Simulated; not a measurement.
# PtBr, r2SCAN: a self-consistent calculation at fixed positions

Program: an electronic-structure code (development build), plane waves with its own PAW datasets. The cell is a known structure type with other elements put in, at an estimated volume. It was generated, and needn't be a real material.

## Input

Lengths are in Å, energies in eV and positions fractional. Keys for the starting density, mixing and convergence are left out.

```yaml
crystal:
  lattice:
    - [3.200572, 0.0, 0.0]
    - [0.0, 3.200572, 0.0]
    - [0.0, 0.0, 4.381609]
  atoms:
    - { symbol: Pt, position: [0.5, 0.5, 0.5] }
    - { symbol: Br, position: [0.0, 0.0, 0.0] }
kpoints:
  mp_grid: { grid: [6, 6, 4], shift: [0.0, 0.0, 0.5] }
magnetization:
  spin_polarized: false
scf:
  occupations: { method: gaussian, width: 0.1211 }
  lower_state_search: "off"
hamiltonian:
  pseudopotentials: { kind: paw }
  xc: r2scan
basis:
  ecutwfc: 500
```

## Result

- Free energy: -15327.4176 eV per cell, -7663.7088 eV per atom (its zero depends on the PAW datasets)
- Energy extrapolated to zero smearing: -15327.4013 eV per cell
- Valence electrons: 25
- k-points at the start of the run: 20
- Spin: not polarised

Electrons near each atom are the smooth valence density's integral over a sphere (radii in Å: Pt 1.40, Br 1.40). The spheres may overlap, only waves up to 11 Å⁻¹ are summed, and the values aren't ionic charges.

| Atom | Electrons |
|---|---|
| Pt 1 | 16.53 |
| Br 2 | 5.91 |

Long-wave Fourier components of the smooth valence density, as its integral over the cell times exp(-iG·r), in electrons:

| h k l | d, Å | Re | Im |
|---|---|---|---|
| 0 0 1 | 4.382 | -9.45 | 0.00 |
| 0 1 0 | 3.201 | -8.36 | 0.00 |
| 1 0 0 | 3.201 | -8.36 | 0.00 |
| 0 1 1 | 2.584 | 11.3 | 0.00 |
| 0 1 -1 | 2.584 | 11.3 | 0.00 |
| 1 0 1 | 2.584 | 11.3 | 0.00 |
| 1 0 -1 | 2.584 | 11.3 | 0.00 |
| 1 1 0 | 2.263 | 9.17 | 0.00 |
| 1 -1 0 | 2.263 | 9.17 | 0.00 |
| 0 0 2 | 2.191 | 8.72 | 0.00 |
| 1 1 1 | 2.011 | -5.76 | 0.00 |
| 1 1 -1 | 2.011 | -5.76 | 0.00 |
| 1 -1 1 | 2.011 | -5.76 | 0.00 |
| 1 -1 -1 | 2.011 | -5.76 | 0.00 |

This state isn't known to be the ground state.
